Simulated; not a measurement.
# Al10Mo2, r2SCAN: a self-consistent calculation at fixed positions

Program: an electronic-structure code (development build), plane waves with its own PAW datasets. The cell is a slab in vacuum. It was generated, and needn't be a real material.

## Input

Lengths are in Å, energies in eV and positions fractional. Keys for the starting density, mixing and convergence are left out.

```yaml
crystal:
  lattice:
    - [5.337851, 0.0, 0.0]
    - [2.773266, 4.033302, 0.0]
    - [0.0, 0.0, 21.16415]
  atoms:
    - { symbol: Al, position: [0.279124, 0.708221, 0.255008] }
    - { symbol: Al, position: [0.923941, 0.390601, 0.24315] }
    - { symbol: Al, position: [0.652354, 0.008305, 0.248922] }
    - { symbol: Al, position: [0.373714, 0.014727, 0.045887] }
    - { symbol: Al, position: [0.669218, 0.376796, 0.045176] }
    - { symbol: Al, position: [0.021768, 0.679828, 0.050324] }
    - { symbol: Mo, position: [0.60816, 0.660873, 0.348238] }
    - { symbol: Mo, position: [0.352769, 0.322255, 0.153268] }
    - { symbol: Al, position: [0.029193, 0.998763, 0.150981] }
    - { symbol: Al, position: [0.907937, 0.024165, 0.361498] }
    - { symbol: Al, position: [0.653202, 0.724358, 0.144976] }
    - { symbol: Al, position: [0.280956, 0.323226, 0.361357] }
kpoints:
  mp_grid: { grid: [4, 5, 1], shift: [0.0, 0.5, 0.0] }
magnetization:
  spin_polarized: false
scf:
  occupations: { method: gaussian, width: 0.0262 }
  lower_state_search: "off"
hamiltonian:
  pseudopotentials: { kind: paw }
  xc: r2scan
basis:
  ecutwfc: 500
```

## Result

- Free energy: -15335.6902 eV per cell, -1277.9742 eV per atom (its zero depends on the PAW datasets)
- Energy extrapolated to zero smearing: -15335.6894 eV per cell
- Valence electrons: 58
- k-points at the start of the run: 11
- Spin: not polarised

Electrons near each atom are the smooth valence density's integral over a sphere (radii in Å: Al 1.40, Mo 1.40). The spheres may overlap, only waves up to 11 Å⁻¹ are summed, and the values aren't ionic charges.

| Atom | Electrons |
|---|---|
| Al 1 | 2.31 |
| Al 2 | 2.32 |
| Al 3 | 2.38 |
| Al 4 | 2.13 |
| Al 5 | 2.00 |
| Al 6 | 2.06 |
| Mo 7 | 12.62 |
| Mo 8 | 12.81 |
| Al 9 | 2.29 |
| Al 10 | 2.01 |
| Al 11 | 2.51 |
| Al 12 | 1.95 |

Long-wave Fourier components of the smooth valence density, as its integral over the cell times exp(-iG·r), in electrons:

| h k l | d, Å | Re | Im |
|---|---|---|---|
| 0 0 1 | 21.164 | 8.02 | -43.0 |
| 0 0 2 | 10.582 | -12.8 | -4.31 |
| 0 0 3 | 7.055 | 3.60 | -8.77 |
| 0 0 4 | 5.291 | -16.7 | -3.80 |
| 1 1 0 | 4.504 | -5.62 | -0.79 |
| 1 1 1 | 4.406 | -2.81 | 14.1 |
| 1 1 -1 | 4.406 | -1.52 | 5.21 |
| 1 0 0 | 4.398 | -13.2 | -1.04 |
| 1 0 1 | 4.306 | -0.27 | 2.99 |
| 1 0 -1 | 4.306 | 1.39 | -18.0 |
| 0 0 5 | 4.233 | 1.36 | 17.8 |
| 1 1 2 | 4.144 | 17.2 | 3.59 |
| 1 1 -2 | 4.144 | -14.0 | -3.03 |
| 1 0 2 | 4.062 | -8.05 | -1.08 |

This state isn't known to be the ground state.
